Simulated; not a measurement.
# S8TlPd5, revPBE: a self-consistent calculation at fixed positions

Program: an electronic-structure code (development build), plane waves with its own PAW datasets. The cell is a known structure type with other elements put in, at an estimated volume. It was generated, and needn't be a real material.

## Input

Lengths are in Å, energies in eV and positions fractional. Keys for the starting density, mixing and convergence are left out.

```yaml
crystal:
  lattice:
    - [0.0, 3.334356, 0.0]
    - [8.820741, -1.667178, 0.0]
    - [2.073018, 0.0, -8.351649]
  atoms:
    - { symbol: S, position: [0.2955, 0.519, 0.6589] }
    - { symbol: S, position: [0.7765, 0.481, 0.3411] }
    - { symbol: Tl, position: [0.0, 0.0, 0.0] }
    - { symbol: Pd, position: [0.555, 0.0, 0.5] }
    - { symbol: Pd, position: [0.1947, 0.3014, 0.5088] }
    - { symbol: Pd, position: [0.8933, 0.6986, 0.4912] }
    - { symbol: S, position: [0.6219, 0.1698, 0.6832] }
    - { symbol: S, position: [0.4521, 0.8302, 0.3168] }
    - { symbol: S, position: [0.7024, 0.3228, 0.9987] }
    - { symbol: S, position: [0.3796, 0.6772, 0.0013] }
    - { symbol: Pd, position: [0.8296, 0.5812, 0.8538] }
    - { symbol: Pd, position: [0.2484, 0.4188, 0.1462] }
    - { symbol: S, position: [0.9471, 0.8522, 0.6756] }
    - { symbol: S, position: [0.0949, 0.1478, 0.3244] }
kpoints:
  mp_grid: { grid: [6, 2, 2], shift: [0.5, 0.5, 0.0] }
magnetization:
  spin_polarized: false
scf:
  occupations: { method: gaussian, width: 0.0384 }
  lower_state_search: "off"
hamiltonian:
  pseudopotentials: { kind: paw }
  xc: revpbe
basis:
  ecutwfc: 420
```

## Result

- Free energy: -53583.3185 eV per cell, -3827.3799 eV per atom (its zero depends on the PAW datasets)
- Energy extrapolated to zero smearing: -53583.3138 eV per cell
- Valence electrons: 151
- k-points at the start of the run: 12
- Spin: not polarised

Electrons near each atom are the smooth valence density's integral over a sphere (radii in Å: S 1.32, Tl 1.40, Pd 1.40). The spheres may overlap, only waves up to 11 Å⁻¹ are summed, and the values aren't ionic charges.

| Atom | Electrons |
|---|---|
| S 1 | 5.33 |
| S 2 | 5.33 |
| Tl 3 | 11.16 |
| Pd 4 | 17.57 |
| Pd 5 | 17.54 |
| Pd 6 | 17.54 |
| S 7 | 5.37 |
| S 8 | 5.37 |
| S 9 | 5.40 |
| S 10 | 5.40 |
| Pd 11 | 17.54 |
| Pd 12 | 17.54 |
| S 13 | 5.44 |
| S 14 | 5.44 |

Long-wave Fourier components of the smooth valence density, as its integral over the cell times exp(-iG·r), in electrons:

| h k l | d, Å | Re | Im |
|---|---|---|---|
| 0 1 0 | 8.561 | -15.3 | 0.00 |
| 0 0 1 | 8.352 | -22.6 | 0.00 |
| 0 1 1 | 6.861 | -26.9 | 0.00 |
| 0 1 -1 | 5.367 | -4.74 | 0.00 |
| 0 2 0 | 4.280 | 12.0 | 0.00 |
| 0 2 1 | 4.247 | 39.5 | 0.00 |
| 0 0 2 | 4.176 | 38.5 | 0.00 |
| 0 1 2 | 4.170 | -0.22 | 0.00 |
| 0 2 -1 | 3.484 | 1.47 | 0.00 |
| 0 1 -2 | 3.441 | 27.8 | 0.00 |
| 0 2 2 | 3.431 | 15.8 | 0.00 |
| 1 0 0 | 3.273 | 12.7 | 0.09 |
| 1 -1 0 | 3.273 | 12.7 | 0.10 |
| 1 0 1 | 3.096 | -11.3 | 3.41 |

This state isn't known to be the ground state.
